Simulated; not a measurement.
# CsClHg4, PBE: a self-consistent calculation at fixed positions

Program: an electronic-structure code (development build), plane waves with its own PAW datasets. The cell is a known structure type with other elements put in, then strained and with its atoms displaced. It was generated, and needn't be a real material.

## Input

Lengths are in Å, energies in eV and positions fractional. Keys for the starting density, mixing and convergence are left out.

```yaml
crystal:
  lattice:
    - [-0.03612, 4.632817, 4.482585]
    - [4.640853, -0.015739, 4.462204]
    - [4.620086, 4.591669, 0.005029]
  atoms:
    - { symbol: Cs, position: [0.501558, 0.521578, 0.455877] }
    - { symbol: Cl, position: [0.013521, 0.02632, 0.95919] }
    - { symbol: Hg, position: [0.113626, 0.132169, 0.11799] }
    - { symbol: Hg, position: [0.617476, 0.149813, 0.117147] }
    - { symbol: Hg, position: [0.113596, 0.148597, 0.583868] }
    - { symbol: Hg, position: [0.113067, 0.593591, 0.129557] }
kpoints:
  mp_grid: { grid: [4, 4, 4], shift: [0.5, 0.5, 0.0] }
magnetization:
  spin_polarized: false
scf:
  occupations: { method: fermi_dirac }
  lower_state_search: "off"
hamiltonian:
  pseudopotentials: { kind: paw }
  xc: pbe
basis:
  ecutwfc: 420
```

## Result

- Free energy: -61994.5773 eV per cell, -10332.4295 eV per atom (its zero depends on the PAW datasets)
- Energy extrapolated to zero smearing: -61994.5569 eV per cell
- Valence electrons: 96
- k-points at the start of the run: 32
- Spin: not polarised

Electrons near each atom are the smooth valence density's integral over a sphere (radii in Å: Cs 1.40, Cl 1.28, Hg 1.40). The spheres may overlap, only waves up to 11 Å⁻¹ are summed, and the values aren't ionic charges.

| Atom | Electrons |
|---|---|
| Cs 1 | 6.71 |
| Cl 2 | 7.88 |
| Hg 3 | 19.14 |
| Hg 4 | 18.87 |
| Hg 5 | 19.07 |
| Hg 6 | 18.75 |

Long-wave Fourier components of the smooth valence density, as its integral over the cell times exp(-iG·r), in electrons:

| h k l | d, Å | Re | Im |
|---|---|---|---|
| 1 0 0 | 5.323 | 25.4 | -22.5 |
| 0 1 0 | 5.291 | 16.7 | -30.6 |
| 1 1 1 | 5.268 | 19.4 | 26.4 |
| 0 0 1 | 5.260 | 21.5 | -27.0 |
| 0 1 1 | 4.648 | 4.10 | 1.00 |
| 1 0 1 | 4.620 | 5.93 | 1.44 |
| 1 1 0 | 4.470 | 6.57 | -2.50 |
| 1 -1 0 | 3.297 | 7.36 | 4.12 |
| 1 1 2 | 3.257 | 8.00 | -2.09 |
| 1 0 -1 | 3.227 | 7.05 | 1.93 |
| 2 1 1 | 3.221 | 6.26 | 5.89 |
| 1 2 1 | 3.216 | 8.11 | -8.97 |
| 0 1 -1 | 3.204 | 7.64 | -4.50 |
| 1 -1 -1 | 2.805 | -16.3 | -16.3 |

This state isn't known to be the ground state.
